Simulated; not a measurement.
# S6Tl4Sn2, PBE: a self-consistent calculation at fixed positions

Program: an electronic-structure code (development build), plane waves with its own PAW datasets. The cell is strained, with displaced atoms. It was generated, and needn't be a real material.

## Input

Lengths are in Å, energies in eV and positions fractional. Keys for the starting density, mixing and convergence are left out.

```yaml
crystal:
  lattice:
    - [0.042384, 3.84588, 0.085223]
    - [11.466221, -1.795607, 0.016368]
    - [0.480927, -0.157915, -7.640395]
  atoms:
    - { symbol: S, position: [0.086834, 0.191021, 0.990617] }
    - { symbol: S, position: [0.943516, 0.818577, 0.027931] }
    - { symbol: Tl, position: [0.525883, 0.01085, 0.739469] }
    - { symbol: Tl, position: [0.499264, 0.011954, 0.221714] }
    - { symbol: Tl, position: [0.312315, 0.681528, 0.799627] }
    - { symbol: Tl, position: [0.703867, 0.318262, 0.205541] }
    - { symbol: Sn, position: [0.123283, 0.290822, 0.723334] }
    - { symbol: Sn, position: [0.85211, 0.703773, 0.296691] }
    - { symbol: S, position: [0.052547, 0.175904, 0.468266] }
    - { symbol: S, position: [0.891498, 0.828093, 0.52128] }
    - { symbol: S, position: [0.721448, 0.434743, 0.742586] }
    - { symbol: S, position: [0.254488, 0.552502, 0.305709] }
kpoints:
  mp_grid: { grid: [5, 2, 3], shift: [0.0, 0.0, 0.0] }
magnetization:
  spin_polarized: false
scf:
  occupations: { method: fermi_dirac }
  lower_state_search: "off"
hamiltonian:
  pseudopotentials: { kind: paw }
  xc: pbe
basis:
  ecutwfc: 420
```

## Result

- Free energy: -63241.3816 eV per cell, -5270.1151 eV per atom (its zero depends on the PAW datasets)
- Energy extrapolated to zero smearing: -63241.3799 eV per cell
- Valence electrons: 116
- k-points at the start of the run: 16
- Spin: not polarised

Electrons near each atom are the smooth valence density's integral over a sphere (radii in Å: S 1.32, Tl 1.40, Sn 1.40). The spheres may overlap, only waves up to 11 Å⁻¹ are summed, and the values aren't ionic charges.

| Atom | Electrons |
|---|---|
| S 1 | 5.37 |
| S 2 | 5.27 |
| Tl 3 | 11.13 |
| Tl 4 | 11.13 |
| Tl 5 | 11.15 |
| Tl 6 | 11.19 |
| Sn 7 | 12.36 |
| Sn 8 | 12.32 |
| S 9 | 5.24 |
| S 10 | 5.30 |
| S 11 | 5.23 |
| S 12 | 5.19 |

Long-wave Fourier components of the smooth valence density, as its integral over the cell times exp(-iG·r), in electrons:

| h k l | d, Å | Re | Im |
|---|---|---|---|
| 0 1 0 | 11.466 | 6.15 | -2.49 |
| 0 0 1 | 7.637 | 0.26 | -0.28 |
| 0 1 1 | 6.535 | 7.61 | -1.91 |
| 0 1 -1 | 6.191 | -5.10 | -1.74 |
| 0 2 0 | 5.733 | -17.9 | -2.54 |
| 0 2 1 | 4.719 | -3.74 | 1.17 |
| 0 2 -1 | 4.461 | 1.93 | 1.52 |
| 0 3 0 | 3.822 | 29.8 | -2.40 |
| 0 0 2 | 3.819 | -39.6 | 0.10 |
| 1 0 0 | 3.805 | 1.97 | 3.06 |
| 1 -1 0 | 3.775 | -9.21 | 2.04 |
| 0 1 2 | 3.688 | -8.14 | -3.95 |
| 0 1 -2 | 3.561 | 19.0 | 9.38 |
| 0 3 1 | 3.501 | 1.24 | 0.69 |

This state isn't known to be the ground state.
